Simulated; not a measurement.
# Co2Ta2N2, PBE with spin-orbit coupling: a self-consistent calculation at fixed positions

Program: an electronic-structure code (development build), plane waves with its own PAW datasets. The cell is a known structure type with other elements put in, at an estimated volume. It was generated, and needn't be a real material.

## Input

Lengths are in Å, energies in eV and positions fractional. Keys for the starting density, mixing and convergence are left out.

```yaml
crystal:
  lattice:
    - [2.92098526, 0.0, 0.0]
    - [0.0, 2.92098526, 0.0]
    - [0.0, 0.0, 7.3948996]
  atoms:
    - { symbol: Co, position: [0.0, 0.5, 0.9], spin: 3, spin_axis: [0.16692, -0.77025, -0.61551] }
    - { symbol: Co, position: [0.5, 0.0, 0.1], spin: 3, spin_axis: [0.16692, -0.77025, -0.61551] }
    - { symbol: Ta, position: [0.0, 0.5, 0.335] }
    - { symbol: Ta, position: [0.5, 0.0, 0.665] }
    - { symbol: "N", position: [0.0, 0.5, 0.617] }
    - { symbol: "N", position: [0.5, 0.0, 0.383] }
kpoints:
  mp_grid: { grid: [6, 6, 3], shift: [0.5, 0.5, 0.5] }
magnetization:
  noncollinear: true
  spin_orbit: true
scf:
  occupations: { method: gaussian, width: 0.0745 }
hamiltonian:
  pseudopotentials: { kind: paw_fr }
  xc: pbe
basis:
  ecutwfc: 420
```

## Result

- Free energy: -30933.5372 eV per cell, -5155.5895 eV per atom (its zero depends on the PAW datasets)
- Energy extrapolated to zero smearing: -30933.5336 eV per cell
- Valence electrons: 70
- k-points at the start of the run: 54
- Spin: spinor wavefunctions
- Total spin moment of the cell: about (0.6, -2.8, 0.0) μB

Electrons near each atom are the smooth valence density's integral over a sphere (radii in Å: Co 1.39, Ta 1.40, N 1.02). The spheres may overlap, only waves up to 11 Å⁻¹ are summed, and the values aren't ionic charges. The spin moments are the program's own, under a smooth weight round each atom that overlaps its neighbours', so an atom can show some of a neighbour's spin and they needn't add up to the total.

| Atom | Electrons | Spin moment (x, y, z), μB |
|---|---|---|
| Co 1 | 16.91 | 0.29, -1.31, -0.01 |
| Co 2 | 16.91 | 0.29, -1.31, -0.01 |
| Ta 3 | 12.01 | 0.01, -0.03, 0.00 |
| Ta 4 | 12.01 | 0.01, -0.03, 0.00 |
| N 5 | 5.31 | 0.01, -0.06, 0.00 |
| N 6 | 5.31 | 0.01, -0.06, 0.00 |

Long-wave Fourier components of the smooth valence density, as its integral over the cell times exp(-iG·r), in electrons:

| h k l | d, Å | Re | Im |
|---|---|---|---|
| 0 0 1 | 7.395 | 7.51 | 0.00 |
| 0 0 2 | 3.697 | 1.49 | 0.00 |
| 0 1 1 | 2.717 | 0.00 | -8.17 |
| 0 1 -1 | 2.717 | 0.00 | 8.17 |
| 1 0 1 | 2.717 | 0.00 | 8.17 |
| 1 0 -1 | 2.717 | 0.00 | -8.17 |
| 0 0 3 | 2.465 | 6.44 | 0.00 |
| 0 1 2 | 2.292 | 0.00 | -22.9 |
| 0 1 -2 | 2.292 | 0.00 | 22.9 |
| 1 0 2 | 2.292 | 0.00 | 22.9 |
| 1 0 -2 | 2.292 | 0.00 | -22.9 |
| 1 1 0 | 2.065 | -31.3 | 0.00 |
| 1 -1 0 | 2.065 | -31.3 | 0.00 |
| 1 1 1 | 1.989 | -8.70 | 0.00 |

This state isn't known to be the ground state.
